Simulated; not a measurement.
# Rh2O4, PBE +U with spin-orbit coupling: a self-consistent calculation at fixed positions

Program: an electronic-structure code (development build), plane waves with its own PAW datasets. The cell is a known structure type with other elements put in, at an estimated volume. It was generated, and needn't be a real material.

## Input

Lengths are in Å, energies in eV and positions fractional. Keys for the starting density, mixing and convergence are left out.

```yaml
crystal:
  lattice:
    - [4.57893013, 0.0, 0.0]
    - [0.0, 4.57893013, 0.0]
    - [0.0, 0.0, 3.0099674]
  atoms:
    - { symbol: Rh, position: [0.0, 0.0, 0.0] }
    - { symbol: Rh, position: [0.5, 0.5, 0.5] }
    - { symbol: O, position: [0.304, 0.304, 0.0] }
    - { symbol: O, position: [0.696, 0.696, 0.0] }
    - { symbol: O, position: [0.804, 0.196, 0.5] }
    - { symbol: O, position: [0.196, 0.804, 0.5] }
kpoints:
  mp_grid: { grid: [4, 4, 6], shift: [0.0, 0.0, 0.5] }
magnetization:
  noncollinear: true
  spin_orbit: true
scf:
  occupations: { method: gaussian, width: 0.026 }
hamiltonian:
  pseudopotentials: { kind: paw_fr }
  xc: pbe
  hubbard:
    projectors: all-electron-ortho-atomic
    sites: [{ species: Rh, l: d, u: 3.07, j: 0.42 }]
basis:
  ecutwfc: 420
```

## Result

- Free energy: -15070.0765 eV per cell, -2511.6794 eV per atom (its zero depends on the PAW datasets)
- Energy extrapolated to zero smearing: -15070.0755 eV per cell
- Valence electrons: 58
- k-points at the start of the run: 18
- Spin: spinor wavefunctions, with every site's spin moment under 0.01 μB

Electrons near each atom are the smooth valence density's integral over a sphere (radii in Å: Rh 1.40, O 0.95). The spheres may overlap, only waves up to 11 Å⁻¹ are summed, and the values aren't ionic charges.

| Atom | Electrons |
|---|---|
| Rh 1 | 16.98 |
| Rh 2 | 16.98 |
| O 3 | 5.69 |
| O 4 | 5.69 |
| O 5 | 5.69 |
| O 6 | 5.69 |

Eigenvalues of the Hubbard occupation matrices (spin and orbital together):

- Rh 1 4d: 0.45 0.45 0.47 0.47 0.84 0.84 0.92 0.92 0.98 0.98
- Rh 2 4d: 0.45 0.45 0.47 0.47 0.84 0.84 0.92 0.92 0.98 0.98

Long-wave Fourier components of the smooth valence density, as its integral over the cell times exp(-iG·r), in electrons:

| h k l | d, Å | Re | Im |
|---|---|---|---|
| 1 1 0 | 3.238 | 24.2 | 0.00 |
| 1 -1 0 | 3.238 | 24.2 | 0.00 |
| 0 1 1 | 2.515 | 12.7 | 0.00 |
| 0 1 -1 | 2.515 | 12.7 | 0.00 |
| 1 0 1 | 2.515 | 12.7 | 0.00 |
| 1 0 -1 | 2.515 | 12.7 | 0.00 |
| 0 2 0 | 2.289 | 5.20 | 0.00 |
| 2 0 0 | 2.289 | 5.20 | 0.00 |
| 1 1 1 | 2.204 | -11.9 | 0.00 |
| 1 1 -1 | 2.204 | -11.9 | 0.00 |
| 1 -1 1 | 2.204 | 11.9 | 0.00 |
| 1 -1 -1 | 2.204 | 11.9 | 0.00 |
| 1 2 0 | 2.048 | 7.34 | 0.00 |
| 1 -2 0 | 2.048 | -7.34 | 0.00 |

A later search on this cell and these settings reached a state 1.7 meV per atom lower, so the state above isn't the ground state.
